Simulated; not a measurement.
# CdOYb3, r2SCAN with spin-orbit coupling: a self-consistent calculation at fixed positions

Program: an electronic-structure code (development build), plane waves with its own PAW datasets. The cell is a known structure type with other elements put in, then strained and with its atoms displaced. It was generated, and needn't be a real material.

## Input

Lengths are in Å, energies in eV and positions fractional. Keys for the starting density, mixing and convergence are left out.

```yaml
crystal:
  lattice:
    - [4.78023, 0.064938, 0.021363]
    - [0.064938, 4.715579, 0.096788]
    - [0.021363, 0.096788, 4.740521]
  atoms:
    - { symbol: Cd, position: [0.980222, 0.998529, 0.997718] }
    - { symbol: O, position: [0.480685, 0.459468, 0.459165] }
    - { symbol: Yb, position: [0.956746, 0.564613, 0.537603], spin: 1, spin_axis: [0.00451, 0.02041, 0.99978] }
    - { symbol: Yb, position: [0.503787, 0.996082, 0.485499], spin: -1, spin_axis: [0.00451, 0.02041, 0.99978] }
    - { symbol: Yb, position: [0.496876, 0.523893, 0.963543], spin: 1, spin_axis: [0.00451, 0.02041, 0.99978] }
kpoints:
  mp_grid: { grid: [4, 4, 4], shift: [0.5, 0.5, 0.5] }
magnetization:
  noncollinear: true
  spin_orbit: true
scf:
  occupations: { method: fermi_dirac, width: 0.0201 }
hamiltonian:
  pseudopotentials: { kind: paw_fr }
  xc: r2scan
basis:
  ecutwfc: 500
```

## Result

- Free energy: -50178.0858 eV per cell, -10035.6172 eV per atom (its zero depends on the PAW datasets)
- Energy extrapolated to zero smearing: -50178.0792 eV per cell
- Valence electrons: 98
- k-points at the start of the run: 64
- Spin: spinor wavefunctions, with every site's spin moment under 0.01 μB

Electrons near each atom are the smooth valence density's integral over a sphere (radii in Å: Cd 1.40, O 0.95, Yb 1.40). The spheres may overlap, only waves up to 11 Å⁻¹ are summed, and the values aren't ionic charges.

| Atom | Electrons |
|---|---|
| Cd 1 | 18.87 |
| O 2 | 5.73 |
| Yb 3 | 22.12 |
| Yb 4 | 22.17 |
| Yb 5 | 22.12 |

Long-wave Fourier components of the smooth valence density, as its integral over the cell times exp(-iG·r), in electrons:

| h k l | d, Å | Re | Im |
|---|---|---|---|
| 1 0 0 | 4.779 | -9.34 | 6.99 |
| 0 0 1 | 4.737 | -8.19 | 6.36 |
| 0 1 0 | 4.711 | -6.42 | 10.3 |
| 0 1 1 | 3.411 | -2.20 | -11.2 |
| 1 1 0 | 3.401 | 1.30 | 3.76 |
| 1 0 1 | 3.378 | 1.79 | -0.01 |
| 1 0 -1 | 3.351 | 4.12 | -5.91 |
| 1 -1 0 | 3.311 | 5.24 | -6.10 |
| 0 1 -1 | 3.275 | 2.73 | 4.55 |
| 1 1 1 | 2.810 | 55.3 | -3.36 |
| 1 -1 -1 | 2.743 | 48.9 | 12.1 |
| 1 1 -1 | 2.718 | 53.3 | -4.25 |
| 1 -1 1 | 2.685 | 51.2 | 14.2 |
| 2 0 0 | 2.389 | 54.7 | 10.8 |

This state isn't known to be the ground state.
